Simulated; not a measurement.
# Cu4S16K8Nb4, LDA: a self-consistent calculation at fixed positions

Program: an electronic-structure code (development build), plane waves with its own PAW datasets. The cell is a slab in vacuum. It was generated, and needn't be a real material.

## Input

Lengths are in Å, energies in eV and positions fractional. Keys for the starting density, mixing and convergence are left out.

```yaml
crystal:
  lattice:
    - [7.247817, 0.0, 0.0]
    - [3.305868, -14.226536, 0.0]
    - [0.0, 0.0, 25.24050467]
  atoms:
    - { symbol: Cu, position: [0.146146, 0.125123, 0.44495575] }
    - { symbol: Cu, position: [0.913991, 0.908899, 0.61769487] }
    - { symbol: Cu, position: [0.567584, 0.577792, 0.48929448] }
    - { symbol: Cu, position: [0.349889, 0.351521, 0.6632397] }
    - { symbol: S, position: [0.934244, 0.281073, 0.41089946] }
    - { symbol: S, position: [0.719914, 0.066609, 0.58107032] }
    - { symbol: S, position: [0.436713, 0.338024, 0.36693323] }
    - { symbol: S, position: [0.195689, 0.122117, 0.53816981] }
    - { symbol: S, position: [0.404698, 0.072547, 0.37761797] }
    - { symbol: S, position: [0.148369, 0.880605, 0.57159325] }
    - { symbol: S, position: [0.909122, 0.014768, 0.43935655] }
    - { symbol: S, position: [0.694305, 0.805633, 0.60889691] }
    - { symbol: S, position: [0.954324, 0.618908, 0.3367603] }
    - { symbol: S, position: [0.743273, 0.425336, 0.50752872] }
    - { symbol: S, position: [0.497709, 0.577076, 0.38390255] }
    - { symbol: S, position: [0.24872, 0.361386, 0.55786581] }
    - { symbol: S, position: [0.495315, 0.821233, 0.36192689] }
    - { symbol: S, position: [0.301371, 0.616862, 0.53829842] }
    - { symbol: S, position: [0.779066, 0.687032, 0.49250108] }
    - { symbol: S, position: [0.561605, 0.487205, 0.66086906] }
    - { symbol: K, position: [0.075881, 0.45877, 0.4527115] }
    - { symbol: K, position: [0.934638, 0.283672, 0.61856533] }
    - { symbol: K, position: [0.094052, 0.789226, 0.42131679] }
    - { symbol: K, position: [0.923026, 0.560104, 0.60698189] }
    - { symbol: K, position: [0.568597, 0.214465, 0.47309681] }
    - { symbol: K, position: [0.412708, 0.01287, 0.65223108] }
    - { symbol: K, position: [0.572159, 0.900624, 0.49024415] }
    - { symbol: K, position: [0.386335, 0.705378, 0.66102668] }
    - { symbol: Nb, position: [0.216937, 0.222186, 0.34961022] }
    - { symbol: Nb, position: [0.997297, 0.013826, 0.52912954] }
    - { symbol: Nb, position: [0.680143, 0.67876, 0.4062664] }
    - { symbol: Nb, position: [0.447909, 0.469732, 0.57274132] }
kpoints:
  mp_grid: { grid: [3, 2, 1], shift: [0.5, 0.0, 0.0] }
magnetization:
  spin_polarized: false
scf:
  occupations: { method: methfessel_paxton, width: 0.0385 }
  lower_state_search: "off"
hamiltonian:
  pseudopotentials: { kind: paw }
  xc: lda
efield:
  axis: 3
  dipole_correction: true
  amplitude: 0.135
basis:
  ecutwfc: 420
```

## Result

- Free energy: -69888.8519 eV per cell, -2184.0266 eV per atom (its zero depends on the PAW datasets)
- Energy extrapolated to zero smearing: -69888.8494 eV per cell
- Valence electrons: 296
- k-points at the start of the run: 4
- Spin: not polarised

Electrons near each atom are the smooth valence density's integral over a sphere (radii in Å: Cu 1.40, S 1.32, K 1.40, Nb 1.40). The spheres may overlap, only waves up to 11 Å⁻¹ are summed, and the values aren't ionic charges.

| Atom | Electrons |
|---|---|
| Cu 1 | 18.36 |
| Cu 2 | 18.69 |
| Cu 3 | 18.62 |
| Cu 4 | 18.03 |
| S 5 | 5.09 |
| S 6 | 5.27 |
| S 7 | 5.00 |
| S 8 | 5.29 |
| S 9 | 5.14 |
| S 10 | 5.58 |
| S 11 | 5.26 |
| S 12 | 5.10 |
| S 13 | 4.99 |
| S 14 | 5.17 |
| S 15 | 5.19 |
| S 16 | 5.21 |
| S 17 | 5.10 |
| S 18 | 5.31 |
| S 19 | 5.34 |
| S 20 | 5.22 |
| K 21 | 7.83 |
| K 22 | 7.79 |
| K 23 | 7.79 |
| K 24 | 7.78 |
| K 25 | 7.80 |
| K 26 | 7.80 |
| K 27 | 7.80 |
| K 28 | 7.80 |
| Nb 29 | 11.02 |
| Nb 30 | 11.50 |
| Nb 31 | 11.36 |
| Nb 32 | 11.27 |

Long-wave Fourier components of the smooth valence density, as its integral over the cell times exp(-iG·r), in electrons:

| h k l | d, Å | Re | Im |
|---|---|---|---|
| 0 0 1 | 25.241 | -238 | 20.6 |
| 0 1 0 | 14.226 | -8.49 | -5.49 |
| 0 0 2 | 12.620 | 105 | -20.8 |
| 0 1 1 | 12.393 | 1.95 | -1.37 |
| 0 1 -1 | 12.393 | 5.39 | 4.87 |
| 0 1 2 | 9.441 | 9.18 | 6.91 |
| 0 1 -2 | 9.441 | -0.56 | 3.43 |
| 0 0 3 | 8.414 | 11.4 | -0.68 |
| 0 1 3 | 7.242 | -11.8 | -4.55 |
| 0 1 -3 | 7.242 | 3.76 | -9.34 |
| 0 2 0 | 7.113 | 16.8 | -8.41 |
| 1 0 0 | 7.060 | -11.0 | -15.0 |
| 1 1 0 | 6.985 | 1.10 | -14.6 |
| 0 2 1 | 6.847 | -60.7 | 39.2 |

This state isn't known to be the ground state.
